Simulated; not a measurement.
# In2H2Hf, PBE: a self-consistent calculation at fixed positions

Program: an electronic-structure code (development build), plane waves with its own PAW datasets. The cell is a known structure type with other elements put in, then strained and with its atoms displaced. It was generated, and needn't be a real material.

## Input

Lengths are in Å, energies in eV and positions fractional. Keys for the starting density, mixing and convergence are left out.

```yaml
crystal:
  lattice:
    - [2.261654, 3.913429, 0.000988]
    - [-2.264544, 3.915098, -0.016521]
    - [0.018727, -0.009593, 4.779923]
  atoms:
    - { symbol: In, position: [0.342959, 0.336412, 0.464563] }
    - { symbol: In, position: [0.654646, 0.676089, 0.532707] }
    - { symbol: H, position: [0.324986, 0.328972, 0.109019] }
    - { symbol: H, position: [0.659475, 0.659719, 0.909368] }
    - { symbol: Hf, position: [0.00466, 0.985991, 0.00812] }
kpoints:
  mp_grid: { grid: [5, 5, 4], shift: [0.0, 0.0, 0.5] }
magnetization:
  spin_polarized: false
scf:
  occupations: { method: fermi_dirac }
  lower_state_search: "off"
hamiltonian:
  pseudopotentials: { kind: paw }
  xc: pbe
basis:
  ecutwfc: 420
```

## Result

- Free energy: -26945.1530 eV per cell, -5389.0306 eV per atom (its zero depends on the PAW datasets)
- Energy extrapolated to zero smearing: -26945.1084 eV per cell
- Valence electrons: 54
- k-points at the start of the run: 50
- Spin: not polarised

Electrons near each atom are the smooth valence density's integral over a sphere (radii in Å: In 1.40, H 0.66, Hf 1.40). The spheres may overlap, only waves up to 11 Å⁻¹ are summed, and the values aren't ionic charges.

| Atom | Electrons |
|---|---|
| In 1 | 11.81 |
| In 2 | 11.75 |
| H 3 | 0.65 |
| H 4 | 0.62 |
| Hf 5 | 23.57 |

Long-wave Fourier components of the smooth valence density, as its integral over the cell times exp(-iG·r), in electrons:

| h k l | d, Å | Re | Im |
|---|---|---|---|
| 0 0 1 | 4.780 | 2.92 | -1.35 |
| 0 1 0 | 3.920 | 10.2 | 2.09 |
| 1 0 0 | 3.917 | 8.90 | -0.71 |
| 1 1 0 | 3.914 | 10.7 | 1.38 |
| 0 1 -1 | 3.044 | 27.3 | 1.95 |
| 1 0 1 | 3.037 | 21.7 | -1.30 |
| 1 1 -1 | 3.034 | 20.0 | 1.58 |
| 1 0 -1 | 3.023 | 28.3 | 0.37 |
| 1 1 1 | 3.022 | 27.1 | -0.09 |
| 0 1 1 | 3.018 | 20.4 | 0.54 |
| 0 0 2 | 2.390 | 25.6 | -1.33 |
| 1 -1 0 | 2.263 | 25.9 | -1.09 |
| 1 2 0 | 2.261 | 25.8 | 1.36 |
| 2 1 0 | 2.260 | 25.9 | 0.28 |

This state isn't known to be the ground state.
